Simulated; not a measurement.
# Co10N3, r2SCAN: a self-consistent calculation at fixed positions

Program: an electronic-structure code (development build), plane waves with its own PAW datasets. The system is an isolated atom, molecule or cluster in a periodic box.

## Input

Lengths are in Å, energies in eV and positions fractional. Keys for the starting density, mixing and convergence are left out.

```yaml
crystal:
  lattice:
    - [14.058381, 0.0, 0.0]
    - [0.0, 14.058381, 0.0]
    - [0.0, 0.0, 14.058381]
  atoms:
    - { symbol: Co, position: [0.401736155, 0.341400398, 0.493417538] }
    - { symbol: Co, position: [0.5, 0.388980278, 0.643018948] }
    - { symbol: Co, position: [0.401736155, 0.547579881, 0.35039859] }
    - { symbol: Co, position: [0.5, 0.5, 0.5] }
    - { symbol: Co, position: [0.401736155, 0.658599602, 0.493417538] }
    - { symbol: "N", position: [0.5, 0.603089742, 0.421908064] }
    - { symbol: Co, position: [0.401736155, 0.547579881, 0.64960141] }
    - { symbol: "N", position: [0.401736155, 0.444490139, 0.571509474] }
    - { symbol: Co, position: [0.598263845, 0.341400398, 0.493417538] }
    - { symbol: Co, position: [0.598263845, 0.547579881, 0.35039859] }
    - { symbol: Co, position: [0.598263845, 0.658599602, 0.493417538] }
    - { symbol: Co, position: [0.598263845, 0.547579881, 0.64960141] }
    - { symbol: "N", position: [0.598263845, 0.444490139, 0.571509474] }
kpoints:
  mp_grid: { grid: [1, 1, 1], shift: [0.0, 0.0, 0.0] }
magnetization:
  spin_polarized: false
scf:
  occupations: { method: fermi_dirac }
  lower_state_search: "off"
hamiltonian:
  pseudopotentials: { kind: paw }
  xc: r2scan
basis:
  ecutwfc: 500
```

## Result

- Free energy: -52437.3915 eV per cell, -4033.6455 eV per atom (its zero depends on the PAW datasets)
- Energy extrapolated to zero smearing: -52436.6876 eV per cell
- Valence electrons: 185
- k-points at the start of the run: 1
- Spin: not polarised

Electrons near each atom are the smooth valence density's integral over a sphere (radii in Å: Co 1.39, N 1.02). The spheres may overlap, only waves up to 11 Å⁻¹ are summed, and the values aren't ionic charges.

| Atom | Electrons |
|---|---|
| Co 1 | 16.50 |
| Co 2 | 16.96 |
| Co 3 | 16.41 |
| Co 4 | 17.72 |
| Co 5 | 16.44 |
| N 6 | 5.10 |
| Co 7 | 16.55 |
| N 8 | 5.00 |
| Co 9 | 16.50 |
| Co 10 | 16.41 |
| Co 11 | 16.44 |
| Co 12 | 16.55 |
| N 13 | 5.00 |

Long-wave Fourier components of the smooth valence density, as its integral over the cell times exp(-iG·r), in electrons:

| h k l | d, Å | Re | Im |
|---|---|---|---|
| 0 0 1 | 14.058 | -147 | 12.4 |
| 0 1 0 | 14.058 | -143 | 8.61 |
| 1 0 0 | 14.058 | -156 | 0.00 |
| 0 1 1 | 9.941 | 120 | -15.1 |
| 0 1 -1 | 9.941 | 97.7 | 6.05 |
| 1 0 1 | 9.941 | 123 | -11.8 |
| 1 0 -1 | 9.941 | 123 | 11.8 |
| 1 1 0 | 9.941 | 121 | -5.50 |
| 1 -1 0 | 9.941 | 121 | 5.50 |
| 1 1 1 | 8.117 | -103 | 12.8 |
| 1 1 -1 | 8.117 | -81.7 | -7.03 |
| 1 -1 1 | 8.117 | -81.7 | 7.03 |
| 1 -1 -1 | 8.117 | -103 | -12.8 |
| 0 0 2 | 7.029 | 65.2 | -13.9 |

This state isn't known to be the ground state.
